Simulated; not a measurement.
# CaSe, a composed functional: a self-consistent calculation at fixed positions

Program: an electronic-structure code (development build), plane waves with its own PAW datasets. The cell is a known structure type with other elements put in, then strained and with its atoms displaced. It was generated, and needn't be a real material.

## Input

Lengths are in Å, energies in eV and positions fractional. Keys for the starting density, mixing and convergence are left out.

```yaml
crystal:
  lattice:
    - [0.094093, 3.118054, 3.021294]
    - [3.116514, 0.056218, 3.059169]
    - [3.093345, 3.132759, 0.079387]
  atoms:
    - { symbol: Ca, position: [0.004207, 0.029699, 0.973369] }
    - { symbol: Se, position: [0.496121, 0.514624, 0.450829] }
kpoints:
  mp_grid: { grid: [5, 5, 5], shift: [0.0, 0.5, 0.0] }
magnetization:
  spin_polarized: false
scf:
  occupations: { method: methfessel_paxton, width: 0.1143 }
  lower_state_search: "off"
hamiltonian:
  pseudopotentials: { kind: paw }
  xc: { exchange: r2scan, correlation: pbe }
basis:
  ecutwfc: 500
```

## Result

- Free energy: -7304.0566 eV per cell, -3652.0283 eV per atom (its zero depends on the PAW datasets)
- Energy extrapolated to zero smearing: -7304.0566 eV per cell
- Valence electrons: 26
- k-points at the start of the run: 63
- Spin: not polarised

Electrons near each atom are the smooth valence density's integral over a sphere (radii in Å: Ca 1.40, Se 1.40). The spheres may overlap, only waves up to 11 Å⁻¹ are summed, and the values aren't ionic charges.

| Atom | Electrons |
|---|---|
| Ca 1 | 8.32 |
| Se 2 | 15.14 |

Long-wave Fourier components of the smooth valence density, as its integral over the cell times exp(-iG·r), in electrons:

| h k l | d, Å | Re | Im |
|---|---|---|---|
| 1 1 1 | 3.612 | -5.54 | -3.25 |
| 0 1 0 | 3.526 | -5.88 | -0.06 |
| 0 0 1 | 3.487 | -5.30 | -2.63 |
| 1 0 0 | 3.466 | -5.76 | -0.46 |
| 1 0 1 | 3.096 | 16.2 | 4.47 |
| 0 1 1 | 3.056 | 16.5 | 2.29 |
| 1 1 0 | 2.999 | 16.4 | -1.91 |
| 1 1 2 | 2.200 | 11.3 | 4.93 |
| 1 2 1 | 2.183 | 12.2 | 0.32 |
| 2 1 1 | 2.168 | 12.1 | 1.90 |
| 1 -1 0 | 2.151 | 12.2 | 1.59 |
| 0 1 -1 | 2.140 | 11.3 | -4.58 |
| 1 0 -1 | 2.100 | 11.5 | -3.01 |
| 2 1 2 | 1.885 | -2.77 | -3.62 |

This state isn't known to be the ground state.
